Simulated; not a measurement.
# Mn2Br6Cs2, r2SCAN: a self-consistent calculation at fixed positions

Program: an electronic-structure code (development build), plane waves with its own PAW datasets. The cell is strained, with displaced atoms. It was generated, and needn't be a real material.

## Input

Lengths are in Å, energies in eV and positions fractional. Keys for the starting density, mixing and convergence are left out.

```yaml
crystal:
  lattice:
    - [3.895675, 6.830423, -0.060616]
    - [-3.857368, 6.808306, -0.021186]
    - [-0.033742, -0.040415, 6.559126]
  atoms:
    - { symbol: Mn, position: [0.986804, 0.029634, 0.971404] }
    - { symbol: Mn, position: [0.988781, 0.01244, 0.504042] }
    - { symbol: Br, position: [0.155837, 0.161028, 0.231144] }
    - { symbol: Br, position: [0.839666, 0.316496, 0.757128] }
    - { symbol: Br, position: [0.679058, 0.139941, 0.233433] }
    - { symbol: Br, position: [0.842673, 0.85021, 0.729699] }
    - { symbol: Br, position: [0.131978, 0.710337, 0.243291] }
    - { symbol: Br, position: [0.326261, 0.847325, 0.740058] }
    - { symbol: Cs, position: [0.338576, 0.360402, 0.736677] }
    - { symbol: Cs, position: [0.641947, 0.664909, 0.211007] }
kpoints:
  mp_grid: { grid: [3, 3, 3], shift: [0.0, 0.5, 0.0] }
magnetization:
  spin_polarized: false
scf:
  occupations: { method: fermi_dirac }
  lower_state_search: "off"
hamiltonian:
  pseudopotentials: { kind: paw }
  xc: r2scan
basis:
  ecutwfc: 500
```

## Result

- Free energy: -35945.7494 eV per cell, -3594.5749 eV per atom (its zero depends on the PAW datasets)
- Energy extrapolated to zero smearing: -35945.6089 eV per cell
- Valence electrons: 90
- k-points at the start of the run: 14
- Spin: not polarised

Electrons near each atom are the smooth valence density's integral over a sphere (radii in Å: Mn 1.40, Br 1.40, Cs 1.40). The spheres may overlap, only waves up to 11 Å⁻¹ are summed, and the values aren't ionic charges.

| Atom | Electrons |
|---|---|
| Mn 1 | 14.07 |
| Mn 2 | 13.97 |
| Br 3 | 6.08 |
| Br 4 | 6.16 |
| Br 5 | 6.08 |
| Br 6 | 6.09 |
| Br 7 | 6.09 |
| Br 8 | 6.08 |
| Cs 9 | 6.67 |
| Cs 10 | 6.67 |

Long-wave Fourier components of the smooth valence density, as the integral over the cell of the density times exp(-iG·r), in electrons:

| h k l | d, Å | Re | Im |
|---|---|---|---|
| 1 1 0 | 6.819 | 30.0 | -1.10 |
| 1 0 0 | 6.756 | 27.7 | 2.31 |
| 0 1 0 | 6.724 | 29.1 | -2.56 |
| 0 0 1 | 6.559 | 1.58 | 2.91 |
| 1 1 -1 | 4.756 | 1.65 | -6.55 |
| 1 0 -1 | 4.741 | -2.05 | -0.79 |
| 0 1 1 | 4.702 | 1.70 | -0.48 |
| 1 1 1 | 4.699 | -2.21 | -0.03 |
| 0 1 -1 | 4.688 | -3.32 | -2.49 |
| 1 0 1 | 4.671 | 0.74 | 3.44 |
| 2 1 0 | 3.931 | 23.8 | 1.82 |
| 1 2 0 | 3.912 | 23.4 | -3.54 |
| 1 -1 0 | 3.876 | 24.0 | 5.57 |
| 2 2 0 | 3.409 | 3.97 | -2.12 |

This state isn't known to be the ground state. Spin polarisation was switched off, and a magnetic state may lie much lower.
